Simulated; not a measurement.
# Ni2P2Tm, PBE: a self-consistent calculation at fixed positions

Program: an electronic-structure code (development build), plane waves with its own PAW datasets. The cell is a crystal's, with a point defect. It was generated, and needn't be a real material.

## Input

Lengths are in Å, energies in eV and positions fractional. Keys for the starting density, mixing and convergence are left out.

```yaml
crystal:
  lattice:
    - [-0.037396, 3.898738, 0.016462]
    - [3.940504, -0.037396, 0.038607]
    - [1.904545, 1.910626, -4.639983]
  atoms:
    - { symbol: Ni, position: [0.736391, 0.231779, 0.538427] }
    - { symbol: P, position: [0.217373, 0.7295, 0.493118] }
    - { symbol: Ni, position: [0.38405, 0.344388, 0.296394] }
    - { symbol: P, position: [0.597892, 0.673903, 0.769344] }
    - { symbol: Tm, position: [0.995617, 0.04051, 0.994295] }
kpoints:
  mp_grid: { grid: [5, 5, 4], shift: [0.0, 0.0, 0.0] }
magnetization:
  spin_polarized: false
scf:
  occupations: { method: fermi_dirac, width: 0.1033 }
  lower_state_search: "off"
hamiltonian:
  pseudopotentials: { kind: paw }
  xc: pbe
basis:
  ecutwfc: 420
```

## Result

- Free energy: -26104.6360 eV per cell, -5220.9272 eV per atom (its zero depends on the PAW datasets)
- Energy extrapolated to zero smearing: -26104.4189 eV per cell
- Valence electrons: 69
- k-points at the start of the run: 51
- Spin: not polarised

Electrons near each atom are the smooth valence density's integral over a sphere (radii in Å: Ni 1.38, P 1.39, Tm 1.40). The spheres may overlap, only waves up to 11 Å⁻¹ are summed, and the values aren't ionic charges.

| Atom | Electrons |
|---|---|
| Ni 1 | 18.27 |
| P 2 | 5.04 |
| Ni 3 | 18.27 |
| P 4 | 5.06 |
| Tm 5 | 20.98 |

Long-wave Fourier components of the smooth valence density, as its integral over the cell times exp(-iG·r), in electrons:

| h k l | d, Å | Re | Im |
|---|---|---|---|
| 0 0 1 | 4.667 | -3.67 | -7.65 |
| 0 1 0 | 3.656 | 8.86 | -26.8 |
| 1 0 0 | 3.608 | 3.59 | 4.38 |
| 0 1 1 | 3.604 | 7.58 | 19.1 |
| 1 0 1 | 3.586 | 6.55 | 0.43 |
| 1 -1 0 | 2.798 | 13.9 | 1.96 |
| 1 1 1 | 2.745 | 14.5 | -5.27 |
| 0 1 -1 | 2.466 | 21.5 | 3.39 |
| 1 0 -1 | 2.442 | 28.4 | -16.1 |
| 1 0 2 | 2.421 | 31.1 | 12.6 |
| 0 1 2 | 2.418 | 20.2 | -9.10 |
| 1 -1 1 | 2.408 | 18.9 | -8.32 |
| 1 -1 -1 | 2.391 | 25.7 | 17.0 |
| 1 1 0 | 2.387 | 24.0 | 10.6 |

This state isn't known to be the ground state.
